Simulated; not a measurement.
# O2NiNa, PBE: a self-consistent calculation at fixed positions

Program: an electronic-structure code (development build), plane waves with its own PAW datasets. The cell matches entry 4124638 of the Crystallography Open Database, at 1.011 times its volume per atom.

## Input

Lengths are in Å, energies in eV and positions fractional. Keys for the starting density, mixing and convergence are left out.

```yaml
crystal:
  lattice:
    - [0.0, 2.870534, 0.0]
    - [2.674816, -1.435267, 0.0]
    - [-0.709945, 1.435267, -5.255285]
  atoms:
    - { symbol: O, position: [0.278, 0.761, 0.205] }
    - { symbol: O, position: [0.722, 0.239, 0.795] }
    - { symbol: Ni, position: [0.0, 0.0, 0.0] }
    - { symbol: Na, position: [0.5, 0.5, 0.5] }
kpoints:
  mp_grid: { grid: [7, 7, 4], shift: [0.0, 0.5, 0.0] }
magnetization:
  spin_polarized: false
scf:
  occupations: { method: fermi_dirac }
  lower_state_search: "off"
hamiltonian:
  pseudopotentials: { kind: paw }
  xc: pbe
basis:
  ecutwfc: 420
```

## Result

- Free energy: -8460.3391 eV per cell, -2115.0848 eV per atom (its zero depends on the PAW datasets)
- Energy extrapolated to zero smearing: -8460.2776 eV per cell
- Valence electrons: 39
- k-points at the start of the run: 99
- Spin: not polarised

Electrons near each atom are the smooth valence density's integral over a sphere (radii in Å: O 0.95, Ni 1.38, Na 1.40). The spheres may overlap, only waves up to 11 Å⁻¹ are summed, and the values aren't ionic charges.

| Atom | Electrons |
|---|---|
| O 1 | 5.62 |
| O 2 | 5.62 |
| Ni 3 | 18.05 |
| Na 4 | 8.64 |

Long-wave Fourier components of the smooth valence density, as its integral over the cell times exp(-iG·r), in electrons:

| h k l | d, Å | Re | Im |
|---|---|---|---|
| 0 0 1 | 5.255 | 11.3 | 0.00 |
| 0 1 0 | 2.651 | 6.87 | 0.00 |
| 0 0 2 | 2.628 | 12.0 | 0.00 |
| 0 1 -1 | 2.505 | 11.1 | 0.00 |
| 1 0 0 | 2.491 | 4.74 | 0.00 |
| 1 -1 1 | 2.491 | 4.74 | 0.00 |
| 1 0 1 | 2.420 | 10.5 | 0.00 |
| 1 -1 0 | 2.420 | 10.5 | 0.00 |
| 0 1 1 | 2.249 | 23.9 | 0.00 |
| 1 0 -1 | 2.113 | 22.3 | 0.00 |
| 1 -1 2 | 2.113 | 22.3 | 0.00 |
| 0 1 -2 | 2.005 | 1.66 | 0.00 |
| 1 0 2 | 1.989 | 2.89 | 0.00 |
| 1 -1 -1 | 1.989 | 2.89 | 0.00 |

This state isn't known to be the ground state.
